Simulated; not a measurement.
# Au, PBE: a self-consistent calculation at fixed positions

Program: an electronic-structure code (development build), plane waves with its own PAW datasets. The system is an isolated atom, molecule or cluster in a periodic box.

## Input

Lengths are in Å, energies in eV and positions fractional. Keys for the starting density, mixing and convergence are left out.

```yaml
crystal:
  lattice:
    - [6.138675, 0.0, 0.0]
    - [0.0, 7.394772, 0.0]
    - [0.0, 0.0, 7.602329]
  atoms:
    - { symbol: Au, position: [0.86322, 0.611596, 0.645081] }
kpoints:
  mp_grid: { grid: [1, 1, 1], shift: [0.0, 0.0, 0.0] }
magnetization:
  spin_polarized: false
scf:
  occupations: { method: fermi_dirac }
  lower_state_search: "off"
hamiltonian:
  pseudopotentials: { kind: paw }
  xc: pbe
basis:
  ecutwfc: 420
```

## Result

- Free energy: -13146.3274 eV per cell, -13146.3274 eV per atom (its zero depends on the PAW datasets)
- Energy extrapolated to zero smearing: -13146.2579 eV per cell
- Valence electrons: 19
- k-points at the start of the run: 1
- Spin: not polarised

Electrons near each atom are the smooth valence density's integral over a sphere (radii in Å: Au 1.40). The spheres may overlap, only waves up to 11 Å⁻¹ are summed, and the values aren't ionic charges.

| Atom | Electrons |
|---|---|
| Au 1 | 17.54 |

Long-wave Fourier components of the smooth valence density, as its integral over the cell times exp(-iG·r), in electrons:

| h k l | d, Å | Re | Im |
|---|---|---|---|
| 0 0 1 | 7.602 | -10.7 | 13.8 |
| 0 1 0 | 7.395 | -13.3 | 11.2 |
| 1 0 0 | 6.139 | 10.9 | 12.7 |
| 0 1 1 | 5.301 | -0.67 | -16.1 |
| 0 1 -1 | 5.301 | 15.7 | 3.36 |
| 1 0 1 | 4.776 | -15.5 | 0.81 |
| 1 0 -1 | 4.776 | 3.08 | -15.2 |
| 1 1 0 | 4.723 | -15.2 | -2.43 |
| 1 -1 0 | 4.723 | -0.16 | -15.4 |
| 1 1 1 | 4.012 | 10.5 | -9.81 |
| 1 1 -1 | 4.012 | 6.89 | 12.6 |
| 1 -1 1 | 4.012 | 11.4 | 8.67 |
| 1 -1 -1 | 4.012 | -11.2 | 8.90 |
| 0 0 2 | 3.801 | -3.48 | -13.5 |

This state isn't known to be the ground state.
